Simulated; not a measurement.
# Mn2Sb2, PBE: a self-consistent calculation at fixed positions

Program: an electronic-structure code (development build), plane waves with its own PAW datasets. The cell is a known structure type with other elements put in, at an estimated volume. It was generated, and needn't be a real material.

## Input

Lengths are in Å, energies in eV and positions fractional. Keys for the starting density, mixing and convergence are left out.

```yaml
crystal:
  lattice:
    - [5.61716659, 2.8085833, 2.8085833]
    - [2.8085833, 5.61716659, 2.8085833]
    - [2.8085833, 2.8085833, 5.61716659]
  atoms:
    - { symbol: Mn, position: [0.0, 0.0, 0.0], spin: 4.0 }
    - { symbol: Mn, position: [0.5, 0.5, 0.5], spin: 4.0 }
    - { symbol: Sb, position: [0.25, 0.25, 0.25] }
    - { symbol: Sb, position: [0.75, 0.75, 0.75] }
kpoints:
  mp_grid: { grid: [5, 5, 5], shift: [0.0, 0.0, 0.0] }
magnetization:
  spin_polarized: true
scf:
  occupations: { method: fermi_dirac }
hamiltonian:
  pseudopotentials: { kind: paw }
  xc: pbe
basis:
  ecutwfc: 420
```

## Result

- Free energy: -20766.0527 eV per cell, -5191.5132 eV per atom (its zero depends on the PAW datasets)
- Energy extrapolated to zero smearing: -20766.0234 eV per cell
- Valence electrons: 60
- k-points at the start of the run: 19
- Spin: collinear
- Total spin moment of the cell: about 7.6 μB

Electrons near each atom are the smooth valence density's integral over a sphere (radii in Å: Mn 1.40, Sb 1.40). The spheres may overlap, only waves up to 11 Å⁻¹ are summed, and the values aren't ionic charges. The spin moments are the program's own, from other spheres that don't overlap.

| Atom | Electrons | Spin moment, μB |
|---|---|---|
| Mn 1 | 14.09 | 3.80 |
| Mn 2 | 14.09 | 3.80 |
| Sb 3 | 13.18 | -0.12 |
| Sb 4 | 13.18 | -0.12 |

Long-wave Fourier components of the smooth valence density, as its integral over the cell times exp(-iG·r), in electrons:

| h k l | d, Å | Re | Im |
|---|---|---|---|
| 2 2 2 | 3.243 | 2.73 | 0.00 |
| 0 1 1 | 3.243 | 2.73 | 0.00 |
| 1 0 1 | 3.243 | 2.73 | 0.00 |
| 1 1 0 | 3.243 | 2.73 | 0.00 |
| 1 1 2 | 2.809 | 36.5 | 0.00 |
| 1 2 1 | 2.809 | 36.5 | 0.00 |
| 2 1 1 | 2.809 | 36.5 | 0.00 |
| 2 3 3 | 1.986 | 26.5 | 0.00 |
| 3 2 3 | 1.986 | 26.5 | 0.00 |
| 3 3 2 | 1.986 | 26.5 | 0.00 |
| 0 1 -1 | 1.986 | 26.5 | 0.00 |
| 1 -1 0 | 1.986 | 26.5 | 0.00 |
| 1 0 -1 | 1.986 | 26.5 | 0.00 |
| 3 4 3 | 1.694 | 3.14 | 0.00 |

This state isn't known to be the ground state.
